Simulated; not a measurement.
# Lu4Sb4, LDA with spin-orbit coupling: a self-consistent calculation at fixed positions

Program: an electronic-structure code (development build), plane waves with its own PAW datasets. The cell is a crystal's, with a point defect. It was generated, and needn't be a real material.

## Input

Lengths are in Å, energies in eV and positions fractional. Keys for the starting density, mixing and convergence are left out.

```yaml
crystal:
  lattice:
    - [-3.132162, 3.112515, 6.251678]
    - [3.106996, -3.120646, 6.243161]
    - [3.119273, 3.116274, -0.008324]
  atoms:
    - { symbol: Lu, position: [0.269565, 0.243135, 0.993907] }
    - { symbol: Lu, position: [0.249569, 0.759777, 0.471658] }
    - { symbol: Sb, position: [0.764636, 0.247265, 0.484827] }
    - { symbol: Lu, position: [0.758071, 0.757913, 0.979859] }
    - { symbol: Sb, position: [0.001148, 0.002164, 0.015736] }
    - { symbol: Sb, position: [0.009209, 0.500437, 0.495071] }
    - { symbol: Sb, position: [0.494731, 0.018386, 0.499151] }
    - { symbol: Lu, position: [0.50279, 0.502097, 0.989106] }
kpoints:
  mp_grid: { grid: [3, 3, 4], shift: [0.0, 0.0, 0.5] }
magnetization:
  noncollinear: true
  spin_orbit: true
scf:
  occupations: { method: fermi_dirac, width: 0.0829 }
hamiltonian:
  pseudopotentials: { kind: paw_fr }
  xc: lda
basis:
  ecutwfc: 420
```

## Result

- Free energy: -83391.2955 eV per cell, -10423.9119 eV per atom (its zero depends on the PAW datasets)
- Energy extrapolated to zero smearing: -83391.2132 eV per cell
- Valence electrons: 160
- k-points at the start of the run: 18
- Spin: spinor wavefunctions, with every site's spin moment under 0.01 μB

Electrons near each atom are the smooth valence density's integral over a sphere (radii in Å: Lu 1.40, Sb 1.40). The spheres may overlap, only waves up to 11 Å⁻¹ are summed, and the values aren't ionic charges.

| Atom | Electrons |
|---|---|
| Lu 1 | 22.85 |
| Lu 2 | 22.88 |
| Sb 3 | 13.04 |
| Lu 4 | 22.78 |
| Sb 5 | 13.20 |
| Sb 6 | 13.20 |
| Sb 7 | 13.25 |
| Lu 8 | 22.94 |

Long-wave Fourier components of the smooth valence density, as its integral over the cell times exp(-iG·r), in electrons:

| h k l | d, Å | Re | Im |
|---|---|---|---|
| 1 0 0 | 7.212 | -9.93 | -10.5 |
| 0 1 0 | 7.199 | -5.87 | 8.15 |
| 1 1 0 | 6.247 | 0.12 | 2.66 |
| 1 -1 0 | 4.410 | 17.9 | -4.59 |
| 0 0 1 | 4.409 | 18.1 | -1.51 |
| 2 1 0 | 3.769 | -7.00 | -7.65 |
| 1 0 -1 | 3.767 | -6.87 | 12.4 |
| 1 2 0 | 3.763 | -9.01 | 10.8 |
| 0 1 -1 | 3.762 | -8.87 | -5.16 |
| 0 1 1 | 3.758 | -7.47 | -9.45 |
| 1 0 1 | 3.757 | -15.2 | 7.01 |
| 1 1 -1 | 3.609 | -16.0 | 9.75 |
| 2 0 0 | 3.606 | -16.4 | 6.90 |
| 0 2 0 | 3.599 | -17.1 | -0.93 |

This state isn't known to be the ground state.
